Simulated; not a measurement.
# Zn2Te2N4H8, PBE: a self-consistent calculation at fixed positions

Program: an electronic-structure code (development build), plane waves with its own PAW datasets. The cell is strained, with displaced atoms. It was generated, and needn't be a real material.

## Input

Lengths are in Å, energies in eV and positions fractional. Keys for the starting density, mixing and convergence are left out.

```yaml
crystal:
  lattice:
    - [4.336507, -0.016305, -0.006371]
    - [-0.026668, 7.084814, 0.010087]
    - [-1.174961, 0.014915, 7.432743]
  atoms:
    - { symbol: Zn, position: [0.769059, 0.957487, 0.549862] }
    - { symbol: Zn, position: [0.226105, 0.462281, 0.450388] }
    - { symbol: Te, position: [0.779938, 0.338695, 0.626377] }
    - { symbol: Te, position: [0.21624, 0.833206, 0.377517] }
    - { symbol: "N", position: [0.850533, 0.839553, 0.81949] }
    - { symbol: "N", position: [0.18467, 0.33041, 0.191082] }
    - { symbol: H, position: [0.824105, 0.699641, 0.807463] }
    - { symbol: H, position: [0.179354, 0.181789, 0.19638] }
    - { symbol: H, position: [0.062769, 0.868242, 0.879069] }
    - { symbol: H, position: [0.930006, 0.368821, 0.113699] }
    - { symbol: "N", position: [0.603186, 0.916155, 0.929684] }
    - { symbol: "N", position: [0.388163, 0.40924, 0.071769] }
    - { symbol: H, position: [0.590783, 0.035481, 0.918126] }
    - { symbol: H, position: [0.401789, 0.545624, 0.084525] }
    - { symbol: H, position: [0.755986, 0.871267, 0.056252] }
    - { symbol: H, position: [0.239721, 0.37693, 0.934865] }
kpoints:
  mp_grid: { grid: [4, 3, 3], shift: [0.0, 0.5, 0.0] }
magnetization:
  spin_polarized: false
scf:
  occupations: { method: fermi_dirac }
  lower_state_search: "off"
hamiltonian:
  pseudopotentials: { kind: paw }
  xc: pbe
basis:
  ecutwfc: 420
```

## Result

- Free energy: -22261.6368 eV per cell, -1391.3523 eV per atom (its zero depends on the PAW datasets)
- Energy extrapolated to zero smearing: -22261.6368 eV per cell
- Valence electrons: 84
- k-points at the start of the run: 19
- Spin: not polarised

Electrons near each atom are the smooth valence density's integral over a sphere (radii in Å: Zn 1.40, Te 1.40, N 1.02, H 0.66). The spheres may overlap, only waves up to 11 Å⁻¹ are summed, and the values aren't ionic charges.

| Atom | Electrons |
|---|---|
| Zn 1 | 11.18 |
| Zn 2 | 11.22 |
| Te 3 | 14.16 |
| Te 4 | 14.19 |
| N 5 | 5.41 |
| N 6 | 5.28 |
| H 7 | 0.99 |
| H 8 | 0.89 |
| H 9 | 1.03 |
| H 10 | 0.70 |
| N 11 | 5.38 |
| N 12 | 5.36 |
| H 13 | 1.34 |
| H 14 | 1.05 |
| H 15 | 0.80 |
| H 16 | 0.76 |

Long-wave Fourier components of the smooth valence density, as its integral over the cell times exp(-iG·r), in electrons:

| h k l | d, Å | Re | Im |
|---|---|---|---|
| 0 0 1 | 7.431 | -24.6 | 0.18 |
| 0 1 0 | 7.085 | -0.10 | 0.37 |
| 0 1 1 | 5.135 | 4.39 | 3.99 |
| 0 1 -1 | 5.120 | -3.23 | -5.02 |
| 1 0 0 | 4.282 | 5.81 | -0.50 |
| 1 0 -1 | 3.992 | 21.2 | -0.35 |
| 0 0 2 | 3.716 | 15.6 | 0.40 |
| 1 -1 0 | 3.676 | -4.42 | 14.1 |
| 1 1 0 | 3.654 | 4.51 | 15.7 |
| 0 2 0 | 3.542 | 5.69 | 42.4 |
| 1 -1 -1 | 3.490 | 12.9 | -1.40 |
| 1 0 1 | 3.481 | -37.6 | 0.49 |
| 1 1 -1 | 3.466 | -13.1 | -2.06 |
| 0 1 2 | 3.294 | -22.7 | 9.76 |

This state isn't known to be the ground state.
